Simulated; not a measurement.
# Rb2Ru2Br6, r2SCAN: a self-consistent calculation at fixed positions

Program: an electronic-structure code (development build), plane waves with its own PAW datasets. The cell is a known structure type with other elements put in, at an estimated volume. It was generated, and needn't be a real material.

## Input

Lengths are in Å, energies in eV and positions fractional. Keys for the starting density, mixing and convergence are left out.

```yaml
crystal:
  lattice:
    - [7.495744, 0.0, 0.0]
    - [-3.747872, 6.491506, 0.0]
    - [0.0, 0.0, 6.25617]
  atoms:
    - { symbol: Rb, position: [0.3333, 0.6667, 0.75] }
    - { symbol: Rb, position: [0.6666, 0.3333, 0.25] }
    - { symbol: Ru, position: [0.0, 0.0, 0.0] }
    - { symbol: Ru, position: [0.0, 0.0, 0.5] }
    - { symbol: Br, position: [0.15752, 0.31504, 0.25] }
    - { symbol: Br, position: [0.84248, 0.15752, 0.75] }
    - { symbol: Br, position: [0.68496, 0.84248, 0.25] }
    - { symbol: Br, position: [0.84248, 0.68496, 0.75] }
    - { symbol: Br, position: [0.15752, 0.84248, 0.25] }
    - { symbol: Br, position: [0.31504, 0.15752, 0.75] }
kpoints:
  mp_grid: { grid: [3, 3, 3], shift: [0.0, 0.0, 0.5] }
magnetization:
  spin_polarized: false
scf:
  occupations: { method: fermi_dirac, width: 0.0459 }
  lower_state_search: "off"
hamiltonian:
  pseudopotentials: { kind: paw }
  xc: r2scan
basis:
  ecutwfc: 500
```

## Result

- Free energy: -35103.8795 eV per cell, -3510.3879 eV per atom (its zero depends on the PAW datasets)
- Energy extrapolated to zero smearing: -35103.8791 eV per cell
- Valence electrons: 92
- k-points at the start of the run: 8
- Spin: not polarised

Electrons near each atom are the smooth valence density's integral over a sphere (radii in Å: Rb 1.40, Ru 1.40, Br 1.40). The spheres may overlap, only waves up to 11 Å⁻¹ are summed, and the values aren't ionic charges.

| Atom | Electrons |
|---|---|
| Rb 1 | 7.43 |
| Rb 2 | 7.43 |
| Ru 3 | 15.03 |
| Ru 4 | 15.03 |
| Br 5 | 6.16 |
| Br 6 | 6.16 |
| Br 7 | 6.16 |
| Br 8 | 6.16 |
| Br 9 | 6.16 |
| Br 10 | 6.16 |

Long-wave Fourier components of the smooth valence density, as its integral over the cell times exp(-iG·r), in electrons:

| h k l | d, Å | Re | Im |
|---|---|---|---|
| 0 1 0 | 6.492 | 29.3 | 0.00 |
| 1 0 0 | 6.492 | 29.3 | 0.00 |
| 1 -1 0 | 6.492 | 29.3 | 0.00 |
| 0 1 1 | 4.505 | -3.29 | 0.00 |
| 0 1 -1 | 4.505 | 3.29 | 0.00 |
| 1 0 1 | 4.505 | 3.29 | 0.00 |
| 1 0 -1 | 4.505 | -3.29 | 0.00 |
| 1 -1 1 | 4.505 | -3.29 | 0.00 |
| 1 -1 -1 | 4.505 | 3.29 | 0.00 |
| 1 1 0 | 3.748 | 25.4 | 0.00 |
| 1 -2 0 | 3.748 | 25.4 | 0.00 |
| 2 -1 0 | 3.748 | 25.4 | 0.01 |
| 0 2 0 | 3.246 | 6.40 | 0.00 |
| 2 0 0 | 3.246 | 6.41 | 0.00 |

This state isn't known to be the ground state.
